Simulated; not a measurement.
# Al4Tb2Ge2Ni, a composed functional: a self-consistent calculation at fixed positions

Program: an electronic-structure code (development build), plane waves with its own PAW datasets. The cell is strained, with displaced atoms. It was generated, and needn't be a real material.

## Input

Lengths are in Å, energies in eV and positions fractional. Keys for the starting density, mixing and convergence are left out.

```yaml
crystal:
  lattice:
    - [0.005403, 4.183245, 0.109863]
    - [4.049533, 0.005403, -0.055429]
    - [2.157129, 1.837327, -9.309939]
  symmetry: { detect: false, time_reversal: true }
  atoms:
    - { symbol: Al, position: [0.060977, 0.623015, 0.862451] }
    - { symbol: Al, position: [0.549135, 0.109482, 0.86574] }
    - { symbol: Al, position: [0.952686, 0.466469, 0.130833] }
    - { symbol: Al, position: [0.414384, 0.908701, 0.15039] }
    - { symbol: Tb, position: [0.201483, 0.177696, 0.650686], spin: 6.0 }
    - { symbol: Tb, position: [0.829413, 0.877315, 0.367906], spin: 6.0 }
    - { symbol: Ge, position: [0.32726, 0.315793, 0.326029] }
    - { symbol: Ge, position: [0.643851, 0.718756, 0.703563] }
    - { symbol: Ni, position: [0.996361, 0.989987, 0.978377], spin: 2.0 }
kpoints:
  mp_grid: { grid: [4, 5, 2], shift: [0.5, 0.5, 0.0] }
magnetization:
  spin_polarized: true
scf:
  occupations: { method: fermi_dirac }
  lower_state_search: "off"
hamiltonian:
  pseudopotentials: { kind: paw }
  xc:
    exchange: { pbe: { weight: 1.0, kappa: 0.699, mu: 0.2695 } }
    correlation: { pbesol: 1.0 }
basis:
  ecutwfc: 420
```

## Result

- Free energy: -36712.0421 eV per cell, -4079.1158 eV per atom (its zero depends on the PAW datasets)
- Energy extrapolated to zero smearing: -36711.8571 eV per cell
- Valence electrons: 96
- k-points at the start of the run: 20
- Spin: collinear
- Total spin moment of the cell: about 11.7 μB

Electrons near each atom are the smooth valence density's integral over a sphere (radii in Å: Al 1.40, Tb 1.40, Ge 1.40, Ni 1.38). The spheres may overlap, only waves up to 11 Å⁻¹ are summed, and the values aren't ionic charges. The spin moments are the program's own, from other spheres that don't overlap.

| Atom | Electrons | Spin moment, μB |
|---|---|---|
| Al 1 | 2.85 | -0.01 |
| Al 2 | 2.57 | -0.01 |
| Al 3 | 2.40 | -0.01 |
| Al 4 | 2.33 | -0.01 |
| Tb 5 | 17.03 | 5.78 |
| Tb 6 | 16.97 | 5.77 |
| Ge 7 | 13.28 | -0.03 |
| Ge 8 | 13.39 | -0.02 |
| Ni 9 | 18.31 | 0.00 |

Long-wave Fourier components of the smooth valence density, as its integral over the cell times exp(-iG·r), in electrons:

| h k l | d, Å | Re | Im |
|---|---|---|---|
| 0 0 1 | 9.325 | -8.54 | 4.54 |
| 0 0 2 | 4.662 | -8.46 | 8.23 |
| 1 0 0 | 4.125 | 14.4 | -2.23 |
| 1 0 1 | 4.032 | 15.4 | 0.22 |
| 0 1 1 | 3.979 | 5.21 | 5.23 |
| 0 1 0 | 3.934 | 24.6 | -0.61 |
| 1 0 -1 | 3.558 | 10.5 | 3.03 |
| 0 1 2 | 3.436 | 9.14 | 6.18 |
| 1 0 2 | 3.385 | 9.90 | 7.59 |
| 0 1 -1 | 3.350 | 9.89 | 1.62 |
| 0 0 3 | 3.108 | 49.1 | -3.05 |
| 1 1 1 | 2.913 | 50.5 | -5.94 |
| 1 -1 0 | 2.902 | 51.5 | 4.33 |
| 1 0 -2 | 2.860 | 27.7 | -3.80 |

This state isn't known to be the ground state. An open f shell has many self-consistent states, and a run often ends in a higher one.
